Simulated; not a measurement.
# Lu2Fe4O8, PBE: a self-consistent calculation at fixed positions

Program: an electronic-structure code (development build), plane waves with its own PAW datasets. The cell matches entry 9007824 of the Crystallography Open Database, at 0.982 times its volume per atom.

## Input

Lengths are in Å, energies in eV and positions fractional. Keys for the starting density, mixing and convergence are left out.

```yaml
crystal:
  lattice:
    - [1.70985823, 0.98719142, 8.37552234]
    - [-1.70985823, 0.98719142, 8.37552234]
    - [0.0, -3.94874579, 16.75104468]
  atoms:
    - { symbol: Lu, position: [0.0, 0.0, 0.0] }
    - { symbol: Lu, position: [0.0, 0.0, 0.5] }
    - { symbol: Fe, position: [0.21518, 0.21518, 0.10759], spin: 4.0 }
    - { symbol: Fe, position: [0.21518, 0.21518, 0.60759], spin: 4.0 }
    - { symbol: Fe, position: [0.78482, 0.78482, 0.39241], spin: 4.0 }
    - { symbol: Fe, position: [0.78482, 0.78482, 0.89241], spin: 4.0 }
    - { symbol: O, position: [0.1281, 0.1281, 0.06405] }
    - { symbol: O, position: [0.1281, 0.1281, 0.56405] }
    - { symbol: O, position: [0.8719, 0.8719, 0.43595] }
    - { symbol: O, position: [0.8719, 0.8719, 0.93595] }
    - { symbol: O, position: [0.2926, 0.2926, 0.1463] }
    - { symbol: O, position: [0.2926, 0.2926, 0.6463] }
    - { symbol: O, position: [0.7074, 0.7074, 0.3537] }
    - { symbol: O, position: [0.7074, 0.7074, 0.8537] }
kpoints:
  mp_grid: { grid: [6, 6, 3], shift: [0.5, 0.5, 0.5] }
magnetization:
  spin_polarized: true
scf:
  occupations: { method: fermi_dirac }
hamiltonian:
  pseudopotentials: { kind: paw }
  xc: pbe
basis:
  ecutwfc: 420
```

## Result

- Free energy: -51934.2864 eV per cell, -3709.5919 eV per atom (its zero depends on the PAW datasets)
- Energy extrapolated to zero smearing: -51934.1451 eV per cell
- Valence electrons: 162
- k-points at the start of the run: 54 (the crystal's symmetry wasn't imposed)
- Spin: collinear
- Total spin moment of the cell: about 0.0 μB

Electrons near each atom are the smooth valence density's integral over a sphere (radii in Å: Lu 1.40, Fe 1.40, O 0.95). The spheres may overlap, only waves up to 11 Å⁻¹ are summed, and the values aren't ionic charges. The spin moments are the program's own, from other spheres that don't overlap.

| Atom | Electrons | Spin moment, μB |
|---|---|---|
| Lu 1 | 23.14 | 0.01 |
| Lu 2 | 23.14 | -0.01 |
| Fe 3 | 15.79 | 3.33 |
| Fe 4 | 15.79 | -3.33 |
| Fe 5 | 15.79 | -3.33 |
| Fe 6 | 15.79 | 3.33 |
| O 7 | 5.70 | 0.12 |
| O 8 | 5.70 | -0.12 |
| O 9 | 5.70 | -0.12 |
| O 10 | 5.70 | 0.12 |
| O 11 | 5.78 | 0.09 |
| O 12 | 5.78 | -0.09 |
| O 13 | 5.78 | -0.09 |
| O 14 | 5.78 | 0.09 |

Long-wave Fourier components of the smooth valence density, as its integral over the cell times exp(-iG·r), in electrons:

| h k l | d, Å | Re | Im |
|---|---|---|---|
| 1 1 2 | 8.376 | 9.46 | 0.00 |
| 2 2 4 | 4.188 | 30.1 | 0.00 |
| 0 0 2 | 2.941 | 51.3 | 0.00 |
| 0 1 0 | 2.941 | 51.3 | 0.00 |
| 1 0 0 | 2.941 | 51.3 | 0.00 |
| 1 1 0 | 2.883 | -22.3 | 0.00 |
| 0 1 2 | 2.883 | -22.3 | 0.00 |
| 1 0 2 | 2.883 | -22.3 | 0.00 |
| 3 3 6 | 2.792 | 71.3 | 0.00 |
| 1 1 4 | 2.679 | 50.7 | 0.00 |
| 1 2 2 | 2.679 | 50.7 | 0.00 |
| 2 1 2 | 2.679 | 50.7 | 0.00 |
| 2 2 2 | 2.551 | 41.6 | 0.00 |
| 1 2 4 | 2.551 | 41.6 | 0.00 |

This state isn't known to be the ground state.
